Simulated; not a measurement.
# Br8Zr2, r2SCAN: a self-consistent calculation at fixed positions

Program: an electronic-structure code (development build), plane waves with its own PAW datasets. The cell is a known structure type with other elements put in, at an estimated volume. It was generated, and needn't be a real material.

## Input

Lengths are in Å, energies in eV and positions fractional. Keys for the starting density, mixing and convergence are left out.

```yaml
crystal:
  lattice:
    - [6.812616, 0.0, 0.0]
    - [0.0, 7.93288, 0.0]
    - [-2.214502, 0.0, 6.32362]
  atoms:
    - { symbol: Br, position: [0.2263, 0.1076, 0.9978] }
    - { symbol: Br, position: [0.7737, 0.1076, 0.5022] }
    - { symbol: Br, position: [0.7737, 0.8924, 0.0022] }
    - { symbol: Br, position: [0.2263, 0.8924, 0.4978] }
    - { symbol: Zr, position: [0.0, 0.1641, 0.25] }
    - { symbol: Zr, position: [0.0, 0.8359, 0.75] }
    - { symbol: Br, position: [0.7448, 0.3629, 0.0205] }
    - { symbol: Br, position: [0.2552, 0.3629, 0.4795] }
    - { symbol: Br, position: [0.2552, 0.6371, 0.9795] }
    - { symbol: Br, position: [0.7448, 0.6371, 0.5205] }
kpoints:
  mp_grid: { grid: [3, 3, 3], shift: [0.5, 0.5, 0.0] }
magnetization:
  spin_polarized: false
scf:
  occupations: { method: fermi_dirac }
  lower_state_search: "off"
hamiltonian:
  pseudopotentials: { kind: paw }
  xc: r2scan
basis:
  ecutwfc: 500
```

## Result

- Free energy: -30749.0131 eV per cell, -3074.9013 eV per atom (its zero depends on the PAW datasets)
- Energy extrapolated to zero smearing: -30749.0131 eV per cell
- Valence electrons: 80
- k-points at the start of the run: 10
- Spin: not polarised

Electrons near each atom are the smooth valence density's integral over a sphere (radii in Å: Br 1.40, Zr 1.40). The spheres may overlap, only waves up to 11 Å⁻¹ are summed, and the values aren't ionic charges.

| Atom | Electrons |
|---|---|
| Br 1 | 6.13 |
| Br 2 | 6.13 |
| Br 3 | 6.13 |
| Br 4 | 6.13 |
| Zr 5 | 9.88 |
| Zr 6 | 9.88 |
| Br 7 | 6.12 |
| Br 8 | 6.12 |
| Br 9 | 6.12 |
| Br 10 | 6.12 |

Long-wave Fourier components of the smooth valence density, as the integral over the cell of the density times exp(-iG·r), in electrons:

| h k l | d, Å | Re | Im |
|---|---|---|---|
| 0 1 0 | 7.933 | 13.8 | 0.00 |
| 1 0 0 | 6.430 | 22.2 | 0.00 |
| 1 1 0 | 4.995 | 11.6 | 0.00 |
| 1 -1 0 | 4.995 | 11.6 | 0.00 |
| 0 1 1 | 4.945 | -16.6 | 0.00 |
| 0 1 -1 | 4.945 | 16.6 | 0.00 |
| 1 1 -1 | 4.526 | 16.6 | 0.00 |
| 1 -1 -1 | 4.526 | -16.6 | 0.00 |
| 0 2 0 | 3.966 | -6.16 | 0.00 |
| 1 1 1 | 3.506 | -9.38 | 0.00 |
| 1 -1 1 | 3.506 | 9.38 | 0.00 |
| 1 2 0 | 3.376 | -5.63 | 0.00 |
| 1 -2 0 | 3.376 | -5.63 | 0.00 |
| 0 2 1 | 3.360 | -9.41 | 0.00 |

This state isn't known to be the ground state.
